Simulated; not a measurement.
# Sb4Na4Ti4O2, PBE: a self-consistent calculation at fixed positions

Program: an electronic-structure code (development build), plane waves with its own PAW datasets. The cell is disordered. It was generated, and needn't be a real material.

## Input

Lengths are in Å, energies in eV and positions fractional. Keys for the starting density, mixing and convergence are left out.

```yaml
crystal:
  lattice:
    - [8.382651, 0.608551, -0.64352]
    - [0.083411, 6.344364, 0.798691]
    - [0.078669, -0.184899, 6.079248]
  atoms:
    - { symbol: Sb, position: [0.674007, 0.788036, 0.6183] }
    - { symbol: Sb, position: [0.802184, 0.382139, 0.962972] }
    - { symbol: Sb, position: [0.804319, 0.730313, 0.220964] }
    - { symbol: Sb, position: [0.480555, 0.245846, 0.753943] }
    - { symbol: Na, position: [0.07604, 0.942181, 0.415787] }
    - { symbol: Na, position: [0.419423, 0.002772, 0.278615] }
    - { symbol: Na, position: [0.401832, 0.518817, 0.286695] }
    - { symbol: Na, position: [0.355948, 0.691982, 0.74767] }
    - { symbol: Ti, position: [0.171747, 0.114281, 0.867056], spin: 1.0 }
    - { symbol: Ti, position: [0.768722, 0.239492, 0.51804], spin: -1.0 }
    - { symbol: Ti, position: [0.006589, 0.708836, 0.857178], spin: 1.0 }
    - { symbol: Ti, position: [0.078982, 0.446969, 0.47452], spin: -1.0 }
    - { symbol: O, position: [0.926944, 0.047175, 0.051778] }
    - { symbol: O, position: [0.581702, 0.269745, 0.115025] }
kpoints:
  mp_grid: { grid: [2, 3, 3], shift: [0.5, 0.5, 0.0] }
magnetization:
  spin_polarized: true
scf:
  occupations: { method: gaussian, width: 0.0249 }
hamiltonian:
  pseudopotentials: { kind: paw }
  xc: pbe
basis:
  ecutwfc: 420
```

## Result

- Free energy: -43010.7843 eV per cell, -3072.1989 eV per atom (its zero depends on the PAW datasets)
- Energy extrapolated to zero smearing: -43010.7829 eV per cell
- Valence electrons: 156
- k-points at the start of the run: 9
- Spin: collinear
- Total spin moment of the cell: about -3.8 μB

Electrons near each atom are the smooth valence density's integral over a sphere (radii in Å: Sb 1.40, Na 1.40, Ti 1.40, O 0.95). The spheres may overlap, only waves up to 11 Å⁻¹ are summed, and the values aren't ionic charges. The spin moments are the program's own, from other spheres that don't overlap.

| Atom | Electrons | Spin moment, μB |
|---|---|---|
| Sb 1 | 13.13 | 0.02 |
| Sb 2 | 13.05 | 0.01 |
| Sb 3 | 13.13 | 0.02 |
| Sb 4 | 13.08 | 0.00 |
| Na 5 | 8.43 | 0.00 |
| Na 6 | 8.31 | 0.01 |
| Na 7 | 8.30 | -0.01 |
| Na 8 | 8.40 | 0.00 |
| Ti 9 | 10.51 | 0.56 |
| Ti 10 | 10.52 | -0.93 |
| Ti 11 | 10.59 | -0.96 |
| Ti 12 | 10.56 | -1.58 |
| O 13 | 5.48 | -0.02 |
| O 14 | 5.52 | 0.01 |

Long-wave Fourier components of the smooth valence density, as its integral over the cell times exp(-iG·r), in electrons:

| h k l | d, Å | Re | Im |
|---|---|---|---|
| 1 0 0 | 8.383 | 4.48 | 17.9 |
| 0 1 0 | 6.345 | -2.24 | -2.73 |
| 0 0 1 | 6.039 | -2.40 | 9.95 |
| 1 1 0 | 5.271 | -1.12 | 4.04 |
| 1 0 -1 | 5.080 | -0.81 | 6.25 |
| 1 -1 0 | 4.871 | 2.67 | -18.0 |
| 1 0 1 | 4.738 | 11.7 | 0.71 |
| 0 1 1 | 4.611 | 5.55 | -9.52 |
| 2 0 0 | 4.191 | 2.06 | 7.81 |
| 0 1 -1 | 4.170 | -6.37 | -6.76 |
| 1 1 1 | 4.046 | 8.12 | -1.92 |
| 1 -1 -1 | 4.034 | 0.45 | -16.5 |
| 1 1 -1 | 3.900 | 7.11 | -5.57 |
| 2 1 0 | 3.637 | -0.03 | -14.0 |

This state isn't known to be the ground state.
